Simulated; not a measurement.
# Ag2F6Rb2, PBE: a self-consistent calculation at fixed positions

Program: an electronic-structure code (development build), plane waves with its own PAW datasets. The cell is strained, with displaced atoms. It was generated, and needn't be a real material. It carries a charge of -1 e.

## Input

Lengths are in Å, energies in eV and positions fractional. Keys for the starting density, mixing and convergence are left out.

```yaml
crystal:
  lattice:
    - [-3.286877, 3.150481, 4.372086]
    - [3.183395, -3.149148, 4.293413]
    - [3.261126, 3.123398, -4.371086]
  atoms:
    - { symbol: Ag, position: [0.490885, 0.013744, 0.508441] }
    - { symbol: Ag, position: [0.99845, 0.46919, 0.490438] }
    - { symbol: F, position: [0.814311, 0.296633, 0.583961] }
    - { symbol: F, position: [0.245937, 0.74441, 0.453561] }
    - { symbol: Rb, position: [0.24502, 0.247605, 0.995283] }
    - { symbol: Rb, position: [0.750471, 0.734755, 0.98015] }
    - { symbol: F, position: [0.783513, 0.268559, 0.99774] }
    - { symbol: F, position: [0.226176, 0.294234, 0.488513] }
    - { symbol: F, position: [0.278263, 0.729279, 0.023624] }
    - { symbol: F, position: [0.76031, 0.697899, 0.486544] }
kpoints:
  mp_grid: { grid: [4, 4, 4], shift: [0.5, 0.5, 0.0] }
magnetization:
  spin_polarized: false
scf:
  occupations: { method: fermi_dirac }
  lower_state_search: "off"
hamiltonian:
  pseudopotentials: { kind: paw }
  xc: pbe
total_charge: -1
basis:
  ecutwfc: 420
```

## Result

- Free energy: -26560.9800 eV per cell, -2656.0980 eV per atom (its zero depends on the PAW datasets)
- Energy extrapolated to zero smearing: -26560.9296 eV per cell
- Valence electrons: 99
- k-points at the start of the run: 32
- Spin: not polarised

Electrons near each atom are the smooth valence density's integral over a sphere (radii in Å: Ag 1.40, F 0.96, Rb 1.40). The spheres may overlap, only waves up to 11 Å⁻¹ are summed, and the values aren't ionic charges.

| Atom | Electrons |
|---|---|
| Ag 1 | 18.12 |
| Ag 2 | 18.54 |
| F 3 | 6.73 |
| F 4 | 6.71 |
| Rb 5 | 7.47 |
| Rb 6 | 7.47 |
| F 7 | 6.70 |
| F 8 | 6.78 |
| F 9 | 6.68 |
| F 10 | 6.68 |

Long-wave Fourier components of the smooth valence density, as the integral over the cell of the density times exp(-iG·r), in electrons:

| h k l | d, Å | Re | Im |
|---|---|---|---|
| 1 0 -1 | 5.230 | 3.19 | 2.21 |
| 0 1 0 | 5.112 | -7.93 | -4.29 |
| 1 0 0 | 5.082 | 4.56 | -1.26 |
| 0 1 -1 | 5.081 | -2.15 | 2.26 |
| 1 -1 0 | 4.513 | -32.1 | 3.62 |
| 0 0 1 | 4.477 | -30.5 | 0.35 |
| 1 1 -1 | 4.332 | 31.0 | 3.50 |
| 1 -1 -1 | 3.221 | 23.7 | 1.16 |
| 2 0 -1 | 3.152 | -23.5 | -0.49 |
| 1 1 -2 | 3.139 | -24.8 | -1.74 |
| 1 -1 1 | 3.137 | 23.6 | 0.07 |
| 0 2 -1 | 3.099 | -24.0 | -5.53 |
| 1 1 0 | 3.088 | -24.2 | -8.86 |
| 2 -1 -1 | 2.747 | -5.63 | -5.58 |

This state isn't known to be the ground state.
